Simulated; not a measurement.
# Pt3BPr, PBE: a self-consistent calculation at fixed positions

Program: an electronic-structure code (development build), plane waves with its own PAW datasets. The cell is strained, with displaced atoms. It was generated, and needn't be a real material.

## Input

Lengths are in Å, energies in eV and positions fractional. Keys for the starting density, mixing and convergence are left out.

```yaml
crystal:
  lattice:
    - [4.063176, 0.017156, -0.026059]
    - [0.017156, 4.134419, -0.031759]
    - [-0.033013, -0.040233, 5.098109]
  atoms:
    - { symbol: Pt, position: [0.055645, 0.503961, 0.494119] }
    - { symbol: Pt, position: [0.503892, 0.014616, 0.480878] }
    - { symbol: B, position: [0.506909, 0.475802, 0.672329] }
    - { symbol: Pr, position: [0.987893, 0.991878, 0.996583] }
    - { symbol: Pt, position: [0.542489, 0.490863, 0.062982] }
kpoints:
  mp_grid: { grid: [5, 4, 4], shift: [0.5, 0.0, 0.0] }
magnetization:
  spin_polarized: false
scf:
  occupations: { method: fermi_dirac }
  lower_state_search: "off"
hamiltonian:
  pseudopotentials: { kind: paw }
  xc: pbe
basis:
  ecutwfc: 420
```

## Result

- Free energy: -44662.8400 eV per cell, -8932.5680 eV per atom (its zero depends on the PAW datasets)
- Energy extrapolated to zero smearing: -44662.6054 eV per cell
- Valence electrons: 70
- k-points at the start of the run: 42
- Spin: not polarised

Electrons near each atom are the smooth valence density's integral over a sphere (radii in Å: Pt 1.40, B 1.15, Pr 1.40). The spheres may overlap, only waves up to 11 Å⁻¹ are summed, and the values aren't ionic charges.

| Atom | Electrons |
|---|---|
| Pt 1 | 17.08 |
| Pt 2 | 17.03 |
| B 3 | 3.18 |
| Pr 4 | 10.48 |
| Pt 5 | 17.23 |

Long-wave Fourier components of the smooth valence density, as its integral over the cell times exp(-iG·r), in electrons:

| h k l | d, Å | Re | Im |
|---|---|---|---|
| 0 0 1 | 5.097 | -7.67 | -5.87 |
| 0 1 0 | 4.134 | -7.57 | -1.59 |
| 1 0 0 | 4.063 | -7.87 | -0.03 |
| 0 1 -1 | 3.235 | -3.62 | -1.64 |
| 1 0 -1 | 3.197 | -3.91 | 2.97 |
| 0 1 1 | 3.187 | -3.98 | 2.79 |
| 1 0 1 | 3.158 | -1.97 | 10.8 |
| 1 1 0 | 2.910 | -3.40 | 3.77 |
| 1 -1 0 | 2.886 | -3.93 | -0.80 |
| 1 1 -1 | 2.549 | 30.0 | -4.66 |
| 0 0 2 | 2.549 | 28.1 | -4.27 |
| 1 -1 1 | 2.513 | 28.0 | -5.66 |
| 1 -1 -1 | 2.509 | 29.7 | -3.78 |
| 1 1 1 | 2.505 | 28.2 | -6.63 |

This state isn't known to be the ground state.
